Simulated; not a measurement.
# Pr2Cr2Te6, r2SCAN: a self-consistent calculation at fixed positions

Program: an electronic-structure code (development build), plane waves with its own PAW datasets. The cell is a known structure type with other elements put in, at an estimated volume. It was generated, and needn't be a real material.

## Input

Lengths are in Å, energies in eV and positions fractional. Keys for the starting density, mixing and convergence are left out.

```yaml
crystal:
  lattice:
    - [3.486252, 6.038364, 0.0]
    - [-3.486252, 6.038364, 0.0]
    - [0.0, 0.0, 6.475588]
  atoms:
    - { symbol: Pr, position: [0.3333, 0.3334, 0.75] }
    - { symbol: Pr, position: [0.6666, 0.6667, 0.25] }
    - { symbol: Cr, position: [0.0, 0.0, 0.0] }
    - { symbol: Cr, position: [0.0, 0.0, 0.5] }
    - { symbol: Te, position: [0.19335, 0.19335, 0.25] }
    - { symbol: Te, position: [0.80665, 0.3867, 0.75] }
    - { symbol: Te, position: [0.6133, 0.19335, 0.25] }
    - { symbol: Te, position: [0.80665, 0.80665, 0.75] }
    - { symbol: Te, position: [0.19335, 0.6133, 0.25] }
    - { symbol: Te, position: [0.3867, 0.80665, 0.75] }
kpoints:
  mp_grid: { grid: [3, 3, 3], shift: [0.0, 0.0, 0.0] }
magnetization:
  spin_polarized: false
scf:
  occupations: { method: gaussian, width: 0.0489 }
  lower_state_search: standard
hamiltonian:
  pseudopotentials: { kind: paw }
  xc: r2scan
basis:
  ecutwfc: 500
```

## Result

- Free energy: -62629.0282 eV per cell, -6262.9028 eV per atom (its zero depends on the PAW datasets)
- Energy extrapolated to zero smearing: -62628.9897 eV per cell
- Valence electrons: 150
- k-points at the start of the run: 14 (the crystal's symmetry wasn't imposed)
- Spin: not polarised

Electrons near each atom are the smooth valence density's integral over a sphere (radii in Å: Pr 1.40, Cr 1.40, Te 1.40). The spheres may overlap, only waves up to 11 Å⁻¹ are summed, and the values aren't ionic charges.

| Atom | Electrons |
|---|---|
| Pr 1 | 10.31 |
| Pr 2 | 10.31 |
| Cr 3 | 13.04 |
| Cr 4 | 13.04 |
| Te 5 | 14.21 |
| Te 6 | 14.21 |
| Te 7 | 14.21 |
| Te 8 | 14.21 |
| Te 9 | 14.21 |
| Te 10 | 14.21 |

Long-wave Fourier components of the smooth valence density, as its integral over the cell times exp(-iG·r), in electrons:

| h k l | d, Å | Re | Im |
|---|---|---|---|
| 0 1 0 | 6.038 | 13.3 | 0.00 |
| 1 0 0 | 6.038 | 13.3 | 0.00 |
| 1 1 0 | 6.038 | 13.4 | 0.00 |
| 0 1 1 | 4.416 | -15.3 | 0.00 |
| 0 1 -1 | 4.416 | 15.3 | 0.00 |
| 1 0 1 | 4.416 | -15.3 | 0.00 |
| 1 0 -1 | 4.416 | 15.3 | 0.00 |
| 1 1 1 | 4.416 | 15.3 | 0.00 |
| 1 1 -1 | 4.416 | -15.3 | 0.00 |
| 1 -1 0 | 3.486 | 17.8 | 0.01 |
| 2 1 0 | 3.486 | 17.8 | 0.00 |
| 1 2 0 | 3.486 | 17.8 | 0.00 |
| 0 0 2 | 3.238 | -52.9 | 0.00 |
| 0 2 0 | 3.019 | -12.7 | 0.00 |

This state isn't known to be the ground state.
